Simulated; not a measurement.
# Se2CuCr, PBE: a self-consistent calculation at fixed positions

Program: an electronic-structure code (development build), plane waves with its own PAW datasets. The cell is a crystal's, with a point defect. It was generated, and needn't be a real material.

## Input

Lengths are in Å, energies in eV and positions fractional. Keys for the starting density, mixing and convergence are left out.

```yaml
crystal:
  lattice:
    - [3.679013, -0.024827, 0.035032]
    - [-1.784929, 1.188332, 6.335268]
    - [1.861007, -3.25019, -0.029979]
  atoms:
    - { symbol: Se, position: [0.032284, 0.995545, 0.974154] }
    - { symbol: Cu, position: [0.127613, 0.389222, 0.132946], spin: 1, spin_axis: [1.0, 0.0, 0.0] }
    - { symbol: Cr, position: [0.740539, 0.209344, 0.740003], spin: 3, spin_axis: [-0.5, 0.86602, 0.0] }
    - { symbol: Se, position: [0.243917, 0.765642, 0.253428] }
kpoints:
  mp_grid: { grid: [6, 3, 6], shift: [0.0, 0.5, 0.0] }
magnetization:
  noncollinear: true
  spin_orbit: false
scf:
  occupations: { method: fermi_dirac }
hamiltonian:
  pseudopotentials: { kind: paw }
  xc: pbe
basis:
  ecutwfc: 420
```

## Result

- Free energy: -20938.1015 eV per cell, -5234.5254 eV per atom (its zero depends on the PAW datasets)
- Energy extrapolated to zero smearing: -20938.0595 eV per cell
- Valence electrons: 65
- k-points at the start of the run: 56
- Spin: spinor wavefunctions
- Total spin moment of the cell: about (-1.7, 3.0, 0.0) μB

Electrons near each atom are the smooth valence density's integral over a sphere (radii in Å: Se 1.40, Cu 1.40, Cr 1.40). The spheres may overlap, only waves up to 11 Å⁻¹ are summed, and the values aren't ionic charges. The spin moments are the program's own, under a smooth weight round each atom that overlaps its neighbours', so an atom can show some of a neighbour's spin and they needn't add up to the total.

| Atom | Electrons | Spin moment (x, y, z), μB |
|---|---|---|
| Se 1 | 15.27 | 0.01, -0.03, 0.00 |
| Cu 2 | 18.70 | -0.10, 0.18, 0.00 |
| Cr 3 | 13.35 | -1.40, 2.55, 0.00 |
| Se 4 | 15.04 | 0.01, -0.02, 0.00 |

Long-wave Fourier components of the smooth valence density, as the integral over the cell of the density times exp(-iG·r), in electrons:

| h k l | d, Å | Re | Im |
|---|---|---|---|
| 0 1 0 | 6.334 | 5.37 | -8.72 |
| 0 0 1 | 3.175 | 20.2 | -10.8 |
| 1 -1 1 | 3.171 | 18.9 | 11.5 |
| 0 2 0 | 3.167 | -5.68 | 12.6 |
| 1 0 0 | 3.152 | 21.1 | -14.4 |
| 0 1 -1 | 3.092 | -10.0 | -17.2 |
| 1 0 1 | 3.049 | -10.4 | -16.4 |
| 1 -1 0 | 2.986 | -10.4 | 12.4 |
| 1 1 0 | 2.682 | 14.4 | 1.76 |
| 1 -2 1 | 2.661 | 14.1 | -3.60 |
| 0 1 1 | 2.638 | 14.3 | 5.21 |
| 0 2 -1 | 2.502 | -3.92 | 7.43 |
| 1 1 1 | 2.458 | -2.17 | 8.57 |
| 1 -2 0 | 2.401 | -4.32 | -11.0 |

This state isn't known to be the ground state.
